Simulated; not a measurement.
# Cr2Ca2F12B, PBE: a self-consistent calculation at fixed positions

Program: an electronic-structure code (development build), plane waves with its own PAW datasets. The cell is a crystal's, with a point defect. It was generated, and needn't be a real material.

## Input

Lengths are in Å, energies in eV and positions fractional. Keys for the starting density, mixing and convergence are left out.

```yaml
crystal:
  lattice:
    - [8.094692, 4.913578, 0.168613]
    - [-2.659595, 4.846659, 0.18116]
    - [-0.024864, -3.060516, 4.915884]
  atoms:
    - { symbol: Cr, position: [0.985251, 0.038874, 0.018739], spin: 3.0 }
    - { symbol: Cr, position: [0.505331, 0.486812, 0.000483], spin: 3.0 }
    - { symbol: Ca, position: [0.256104, 0.773632, 0.502292], spin: 0.0 }
    - { symbol: Ca, position: [0.756093, 0.269425, 0.490354], spin: 0.0 }
    - { symbol: F, position: [0.102027, 0.74727, 0.778417], spin: 0.0 }
    - { symbol: F, position: [0.621747, 0.237231, 0.757102], spin: 0.0 }
    - { symbol: F, position: [0.458586, 0.693873, 0.821048], spin: 0.0 }
    - { symbol: F, position: [0.965109, 0.141512, 0.7787], spin: 0.0 }
    - { symbol: F, position: [0.323189, 0.22906, 0.805885], spin: 0.0 }
    - { symbol: F, position: [0.797849, 0.750447, 0.7673], spin: 0.0 }
    - { symbol: F, position: [0.396703, 0.744644, 0.247823], spin: 0.0 }
    - { symbol: F, position: [0.859066, 0.234256, 0.177099], spin: 0.0 }
    - { symbol: F, position: [0.045985, 0.794236, 0.20317], spin: 0.0 }
    - { symbol: F, position: [0.567415, 0.288622, 0.266001], spin: 0.0 }
    - { symbol: F, position: [0.172953, 0.274575, 0.195148], spin: 0.0 }
    - { symbol: F, position: [0.687664, 0.799212, 0.252012], spin: 0.0 }
    - { symbol: B, position: [0.846588, 0.644338, 0.363165], spin: 0.0 }
kpoints:
  mp_grid: { grid: [2, 4, 4], shift: [0.0, 0.0, 0.0] }
magnetization:
  spin_polarized: true
scf:
  occupations: { method: fermi_dirac, width: 0.1002 }
hamiltonian:
  pseudopotentials: { kind: paw }
  xc: pbe
basis:
  ecutwfc: 420
```

## Result

- Free energy: -20253.6575 eV per cell, -1191.3916 eV per atom (its zero depends on the PAW datasets)
- Energy extrapolated to zero smearing: -20253.5615 eV per cell
- Valence electrons: 135
- k-points at the start of the run: 20
- Spin: collinear
- Total spin moment of the cell: about 5.0 μB

Electrons near each atom are the smooth valence density's integral over a sphere (radii in Å: Cr 1.40, Ca 1.40, F 0.96, B 1.15). The spheres may overlap, only waves up to 11 Å⁻¹ are summed, and the values aren't ionic charges. The spin moments are the program's own, from other spheres that don't overlap.

| Atom | Electrons | Spin moment, μB |
|---|---|---|
| Cr 1 | 14.55 | 1.78 |
| Cr 2 | 13.43 | 2.14 |
| Ca 3 | 8.38 | 0.00 |
| Ca 4 | 8.76 | 0.00 |
| F 5 | 6.64 | -0.03 |
| F 6 | 6.67 | 0.00 |
| F 7 | 6.69 | 0.02 |
| F 8 | 6.77 | 0.03 |
| F 9 | 6.65 | -0.01 |
| F 10 | 6.63 | -0.03 |
| F 11 | 6.68 | 0.00 |
| F 12 | 6.77 | 0.00 |
| F 13 | 6.66 | -0.01 |
| F 14 | 6.71 | 0.00 |
| F 15 | 6.63 | 0.00 |
| F 16 | 6.66 | -0.01 |
| B 17 | 2.02 | -0.03 |

Long-wave Fourier components of the smooth valence density, as its integral over the cell times exp(-iG·r), in electrons:

| h k l | d, Å | Re | Im |
|---|---|---|---|
| 1 0 0 | 9.109 | 0.70 | 6.69 |
| 0 0 1 | 5.024 | 21.1 | -2.98 |
| 1 0 -1 | 5.010 | 0.16 | -1.83 |
| 0 1 0 | 4.969 | 3.37 | -1.33 |
| 0 1 -1 | 4.710 | 1.08 | -7.36 |
| 2 0 0 | 4.554 | 13.1 | 0.40 |
| 1 1 -1 | 4.525 | 16.6 | -0.57 |
| 1 -1 0 | 4.517 | 14.2 | 1.31 |
| 1 1 0 | 4.223 | 41.8 | 0.77 |
| 1 0 1 | 3.969 | 4.87 | -3.15 |
| 2 0 -1 | 3.947 | 41.2 | 1.12 |
| 1 -1 1 | 3.910 | 41.8 | 11.4 |
| 2 1 -1 | 3.611 | 3.12 | 2.12 |
| 2 -1 0 | 3.500 | 2.72 | 2.05 |

This state isn't known to be the ground state.
